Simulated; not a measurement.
# Sr4Ag2, PBE: a self-consistent calculation at fixed positions

Program: an electronic-structure code (development build), plane waves with its own PAW datasets. The cell is a known structure type with other elements put in, at an estimated volume. It was generated, and needn't be a real material.

## Input

Lengths are in Å, energies in eV and positions fractional. Keys for the starting density, mixing and convergence are left out.

```yaml
crystal:
  lattice:
    - [0.0, 4.764989, 0.0]
    - [4.764989, 0.0, 0.0]
    - [2.382495, 2.382495, -8.407686]
  atoms:
    - { symbol: Sr, position: [0.5, 0.0, 0.0] }
    - { symbol: Sr, position: [0.0, 0.5, 0.0] }
    - { symbol: Sr, position: [0.329, 0.329, 0.342] }
    - { symbol: Sr, position: [0.671, 0.671, 0.658] }
    - { symbol: Ag, position: [0.138, 0.138, 0.724] }
    - { symbol: Ag, position: [0.862, 0.862, 0.276] }
kpoints:
  mp_grid: { grid: [4, 4, 2], shift: [0.0, 0.0, 0.0] }
magnetization:
  spin_polarized: false
scf:
  occupations: { method: fermi_dirac }
  lower_state_search: "off"
hamiltonian:
  pseudopotentials: { kind: paw }
  xc: pbe
basis:
  ecutwfc: 420
```

## Result

- Free energy: -29358.1911 eV per cell, -4893.0318 eV per atom (its zero depends on the PAW datasets)
- Energy extrapolated to zero smearing: -29358.1160 eV per cell
- Valence electrons: 78
- k-points at the start of the run: 14
- Spin: not polarised

Electrons near each atom are the smooth valence density's integral over a sphere (radii in Å: Sr 1.40, Ag 1.40). The spheres may overlap, only waves up to 11 Å⁻¹ are summed, and the values aren't ionic charges.

| Atom | Electrons |
|---|---|
| Sr 1 | 8.15 |
| Sr 2 | 8.15 |
| Sr 3 | 8.03 |
| Sr 4 | 8.03 |
| Ag 5 | 18.06 |
| Ag 6 | 18.06 |

Long-wave Fourier components of the smooth valence density, as its integral over the cell times exp(-iG·r), in electrons:

| h k l | d, Å | Re | Im |
|---|---|---|---|
| 0 0 1 | 8.408 | 2.20 | 0.00 |
| 0 1 0 | 4.585 | 14.0 | 0.00 |
| 0 1 1 | 4.585 | 14.0 | 0.00 |
| 1 0 0 | 4.585 | 14.0 | 0.00 |
| 1 0 1 | 4.585 | 14.0 | 0.00 |
| 0 0 2 | 4.204 | -21.4 | 0.00 |
| 0 1 2 | 3.630 | -13.3 | 0.00 |
| 1 0 -1 | 3.630 | -13.3 | 0.00 |
| 0 1 -1 | 3.630 | -13.3 | 0.00 |
| 1 0 2 | 3.630 | -13.3 | 0.00 |
| 1 1 1 | 3.369 | 27.3 | 0.00 |
| 1 -1 0 | 3.369 | 27.3 | 0.00 |
| 1 1 0 | 3.128 | -19.0 | 0.00 |
| 1 1 2 | 3.128 | -19.0 | 0.00 |

This state isn't known to be the ground state.
